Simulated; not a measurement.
# Br4Be2, r2SCAN: a self-consistent calculation at fixed positions

Program: an electronic-structure code (development build), plane waves with its own PAW datasets. The cell is strained, with displaced atoms. It was generated, and needn't be a real material.

## Input

Lengths are in Å, energies in eV and positions fractional. Keys for the starting density, mixing and convergence are left out.

```yaml
crystal:
  lattice:
    - [-0.114975, 0.07249, 5.428577]
    - [5.694137, 0.116681, -0.115514]
    - [3.013558, 5.077986, -2.704009]
  atoms:
    - { symbol: Br, position: [0.115522, 0.084799, 0.214631] }
    - { symbol: Br, position: [0.887293, 0.888708, 0.762674] }
    - { symbol: Br, position: [0.38565, 0.34695, 0.750758] }
    - { symbol: Br, position: [0.61559, 0.647628, 0.235495] }
    - { symbol: Be, position: [0.242744, 0.999002, 0.022395] }
    - { symbol: Be, position: [0.744341, 0.998271, 0.00821] }
kpoints:
  mp_grid: { grid: [4, 4, 4], shift: [0.0, 0.0, 0.5] }
magnetization:
  spin_polarized: false
scf:
  occupations: { method: fermi_dirac, width: 0.0584 }
  lower_state_search: "off"
hamiltonian:
  pseudopotentials: { kind: paw }
  xc: r2scan
basis:
  ecutwfc: 500
```

## Result

- Free energy: -11364.4398 eV per cell, -1894.0733 eV per atom (its zero depends on the PAW datasets)
- Energy extrapolated to zero smearing: -11364.4398 eV per cell
- Valence electrons: 32
- k-points at the start of the run: 32
- Spin: not polarised

Electrons near each atom are the smooth valence density's integral over a sphere (radii in Å: Br 1.40, Be 1.31). The spheres may overlap, only waves up to 11 Å⁻¹ are summed, and the values aren't ionic charges.

| Atom | Electrons |
|---|---|
| Br 1 | 6.33 |
| Br 2 | 6.14 |
| Br 3 | 6.17 |
| Br 4 | 6.19 |
| Be 5 | 2.35 |
| Be 6 | 2.19 |

Long-wave Fourier components of the smooth valence density, as its integral over the cell times exp(-iG·r), in electrons:

| h k l | d, Å | Re | Im |
|---|---|---|---|
| 0 0 1 | 5.051 | 4.40 | 0.03 |
| 0 1 1 | 5.049 | 5.75 | -0.35 |
| 0 1 0 | 4.867 | 4.46 | 0.65 |
| 1 0 0 | 4.835 | 0.05 | -0.01 |
| 1 0 -1 | 4.723 | 0.72 | -0.30 |
| 1 -1 -1 | 4.010 | 0.72 | -0.28 |
| 1 1 0 | 3.844 | 1.13 | 0.14 |
| 1 -1 -2 | 3.155 | -11.6 | 2.04 |
| 1 1 1 | 3.134 | -11.9 | -1.18 |
| 1 -1 0 | 3.126 | 12.2 | -0.71 |
| 1 1 -1 | 2.989 | 11.4 | -0.17 |
| 0 1 2 | 2.954 | -0.74 | -1.09 |
| 1 0 1 | 2.898 | 0.45 | -0.11 |
| 0 1 -1 | 2.845 | -0.10 | 0.28 |

This state isn't known to be the ground state.
